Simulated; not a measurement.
# C, PBEsol: a self-consistent calculation at fixed positions

Program: an electronic-structure code (development build), plane waves with its own PAW datasets. The cell is a known structure type with other elements put in, at an estimated volume. It was generated, and needn't be a real material.

## Input

Lengths are in Å, energies in eV and positions fractional. Keys for the starting density, mixing and convergence are left out.

```yaml
crystal:
  lattice:
    - [-1.204599, 1.204599, 1.204599]
    - [1.204599, -1.204599, 1.204599]
    - [1.204599, 1.204599, -1.204599]
  atoms:
    - { symbol: C, position: [0.0, 0.0, 0.0] }
kpoints:
  mp_grid: { grid: [10, 10, 10], shift: [0.0, 0.0, 0.0] }
magnetization:
  spin_polarized: false
scf:
  occupations: { method: cold, width: 0.0104 }
  lower_state_search: "off"
hamiltonian:
  pseudopotentials: { kind: paw }
  xc: pbesol
basis:
  ecutwfc: 420
```

## Result

- Free energy: -242.4367 eV per cell, -242.4367 eV per atom (its zero depends on the PAW datasets)
- Energy extrapolated to zero smearing: -242.4367 eV per cell
- Valence electrons: 4
- k-points at the start of the run: 47
- Spin: not polarised

Electrons near each atom are the smooth valence density's integral over a sphere (radii in Å: C 1.06). The spheres may overlap, only waves up to 11 Å⁻¹ are summed, and the values aren't ionic charges.

| Atom | Electrons |
|---|---|
| C 1 | 3.39 |

Long-wave Fourier components of the smooth valence density, as its integral over the cell times exp(-iG·r), in electrons:

| h k l | d, Å | Re | Im |
|---|---|---|---|
| 0 0 1 | 1.704 | 0.66 | 0.00 |
| 0 1 0 | 1.704 | 0.66 | 0.00 |
| 0 1 -1 | 1.704 | 0.66 | 0.00 |
| 1 0 0 | 1.704 | 0.66 | 0.00 |
| 1 0 -1 | 1.704 | 0.66 | 0.00 |
| 1 -1 0 | 1.704 | 0.66 | 0.00 |
| 1 1 -1 | 1.205 | 0.09 | 0.00 |
| 1 -1 1 | 1.205 | 0.09 | 0.00 |
| 1 -1 -1 | 1.205 | 0.09 | 0.00 |
| 0 0 2 | 0.852 | -0.02 | 0.00 |
| 0 2 0 | 0.852 | -0.02 | 0.00 |
| 0 2 -2 | 0.852 | -0.02 | 0.00 |
| 2 0 0 | 0.852 | -0.02 | 0.00 |
| 2 0 -2 | 0.852 | -0.02 | 0.00 |

This state isn't known to be the ground state.
